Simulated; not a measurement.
# Pr2Cs2Cd2Se6, PBE: a self-consistent calculation at fixed positions

Program: an electronic-structure code (development build), plane waves with its own PAW datasets. The cell matches entry 4313790 of the Crystallography Open Database, at 1.023 times its volume per atom.

## Input

Lengths are in Å, energies in eV and positions fractional. Keys for the starting density, mixing and convergence are left out.

```yaml
crystal:
  lattice:
    - [4.388207, 0.0, 0.0]
    - [2.194103, -7.932442, 0.0]
    - [0.0, 0.0, -11.432953]
  atoms:
    - { symbol: Pr, position: [0.0, 0.0, 0.0] }
    - { symbol: Pr, position: [0.0, 0.0, 0.5] }
    - { symbol: Cs, position: [0.74229, 0.51542, 0.75] }
    - { symbol: Cs, position: [0.25771, 0.48458, 0.25] }
    - { symbol: Cd, position: [0.46007, 0.07986, 0.75] }
    - { symbol: Cd, position: [0.53993, 0.92014, 0.25] }
    - { symbol: Se, position: [0.06055, 0.8789, 0.75] }
    - { symbol: Se, position: [0.93945, 0.1211, 0.25] }
    - { symbol: Se, position: [0.37708, 0.24584, 0.94766] }
    - { symbol: Se, position: [0.62292, 0.75416, 0.44766] }
    - { symbol: Se, position: [0.62292, 0.75416, 0.05234] }
    - { symbol: Se, position: [0.37708, 0.24584, 0.55234] }
kpoints:
  mp_grid: { grid: [4, 3, 2], shift: [0.5, 0.5, 0.0] }
magnetization:
  spin_polarized: false
scf:
  occupations: { method: fermi_dirac, width: 0.0416 }
  lower_state_search: "off"
hamiltonian:
  pseudopotentials: { kind: paw }
  xc: pbe
basis:
  ecutwfc: 420
```

## Result

- Free energy: -74548.6860 eV per cell, -6212.3905 eV per atom (its zero depends on the PAW datasets)
- Energy extrapolated to zero smearing: -74548.5286 eV per cell
- Valence electrons: 180
- k-points at the start of the run: 12
- Spin: not polarised

Electrons near each atom are the smooth valence density's integral over a sphere (radii in Å: Pr 1.40, Cs 1.40, Cd 1.40, Se 1.40). The spheres may overlap, only waves up to 11 Å⁻¹ are summed, and the values aren't ionic charges.

| Atom | Electrons |
|---|---|
| Pr 1 | 10.36 |
| Pr 2 | 10.36 |
| Cs 3 | 6.70 |
| Cs 4 | 6.70 |
| Cd 5 | 18.79 |
| Cd 6 | 18.79 |
| Se 7 | 15.08 |
| Se 8 | 15.08 |
| Se 9 | 15.04 |
| Se 10 | 15.04 |
| Se 11 | 15.04 |
| Se 12 | 15.04 |

Long-wave Fourier components of the smooth valence density, as its integral over the cell times exp(-iG·r), in electrons:

| h k l | d, Å | Re | Im |
|---|---|---|---|
| 0 1 0 | 7.932 | 63.7 | 0.00 |
| 0 1 1 | 6.517 | 14.9 | 0.00 |
| 0 1 -1 | 6.517 | -14.9 | 0.00 |
| 0 0 2 | 5.716 | -11.3 | 0.00 |
| 0 1 2 | 4.638 | -19.3 | 0.00 |
| 0 1 -2 | 4.638 | -19.3 | 0.00 |
| 1 0 0 | 4.229 | -28.6 | 0.00 |
| 1 1 0 | 4.229 | -28.6 | 0.00 |
| 1 0 1 | 3.967 | 19.4 | 0.00 |
| 1 0 -1 | 3.967 | -19.4 | 0.00 |
| 1 1 1 | 3.967 | -19.4 | 0.00 |
| 1 1 -1 | 3.967 | 19.4 | 0.00 |
| 0 2 0 | 3.966 | -8.37 | 0.00 |
| 0 2 1 | 3.747 | 3.39 | 0.00 |

This state isn't known to be the ground state.
